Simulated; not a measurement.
# O6Ti2B2, a composed functional: a self-consistent calculation at fixed positions

Program: an electronic-structure code (development build), plane waves with its own PAW datasets. The cell is a known structure type with other elements put in, at an estimated volume. It was generated, and needn't be a real material.

## Input

Lengths are in Å, energies in eV and positions fractional. Keys for the starting density, mixing and convergence are left out.

```yaml
crystal:
  lattice:
    - [2.31201187, 4.0045173, 0.0]
    - [-2.31201187, 4.0045173, 0.0]
    - [-2.31201187, 1.33483546, 4.84012229]
  atoms:
    - { symbol: O, position: [0.9497, 0.5, 0.75] }
    - { symbol: O, position: [0.5503, 0.1997, 0.75] }
    - { symbol: O, position: [0.25, 0.8003, 0.75] }
    - { symbol: O, position: [0.0503, 0.5, 0.25] }
    - { symbol: O, position: [0.4497, 0.8003, 0.25] }
    - { symbol: O, position: [0.75, 0.1997, 0.25] }
    - { symbol: Ti, position: [0.0, 0.0, 0.0] }
    - { symbol: Ti, position: [0.5, 0.0, 0.5] }
    - { symbol: B, position: [0.25, 0.5, 0.75] }
    - { symbol: B, position: [0.75, 0.5, 0.25] }
kpoints:
  mp_grid: { grid: [5, 5, 4], shift: [0.0, 0.0, 0.5] }
magnetization:
  spin_polarized: false
scf:
  occupations: { method: fermi_dirac, width: 0.0214 }
  lower_state_search: "off"
hamiltonian:
  pseudopotentials: { kind: paw }
  xc: { exchange: { rpw86: 0.23, rpbe: 0.77 }, correlation: pbesol }
basis:
  ecutwfc: 420
```

## Result

- Free energy: -8777.9038 eV per cell, -877.7904 eV per atom (its zero depends on the PAW datasets)
- Energy extrapolated to zero smearing: -8777.8931 eV per cell
- Valence electrons: 66
- k-points at the start of the run: 30
- Spin: not polarised

Electrons near each atom are the smooth valence density's integral over a sphere (radii in Å: O 0.95, Ti 1.40, B 1.15). The spheres may overlap, only waves up to 11 Å⁻¹ are summed, and the values aren't ionic charges.

| Atom | Electrons |
|---|---|
| O 1 | 5.94 |
| O 2 | 5.94 |
| O 3 | 5.94 |
| O 4 | 5.94 |
| O 5 | 5.94 |
| O 6 | 5.94 |
| Ti 7 | 11.55 |
| Ti 8 | 11.55 |
| B 9 | 5.18 |
| B 10 | 5.18 |

Long-wave Fourier components of the smooth valence density, as its integral over the cell times exp(-iG·r), in electrons:

| h k l | d, Å | Re | Im |
|---|---|---|---|
| 0 1 0 | 3.506 | 9.52 | 0.00 |
| 1 0 -1 | 3.506 | 9.52 | 0.00 |
| 1 1 1 | 3.506 | 9.52 | 0.00 |
| 0 1 2 | 2.689 | 18.4 | 0.00 |
| 1 1 -1 | 2.689 | 18.4 | 0.00 |
| 1 0 1 | 2.689 | 18.4 | 0.00 |
| 0 0 2 | 2.420 | -12.6 | 0.00 |
| 1 2 1 | 2.312 | 2.37 | 0.00 |
| 1 -1 -1 | 2.312 | 2.37 | 0.00 |
| 2 1 0 | 2.312 | 2.37 | 0.00 |
| 1 2 0 | 2.086 | 16.2 | 0.00 |
| 1 2 2 | 2.086 | -16.2 | 0.00 |
| 1 -1 0 | 2.086 | -16.2 | 0.00 |
| 1 -1 -2 | 2.086 | 16.2 | 0.00 |

This state isn't known to be the ground state.
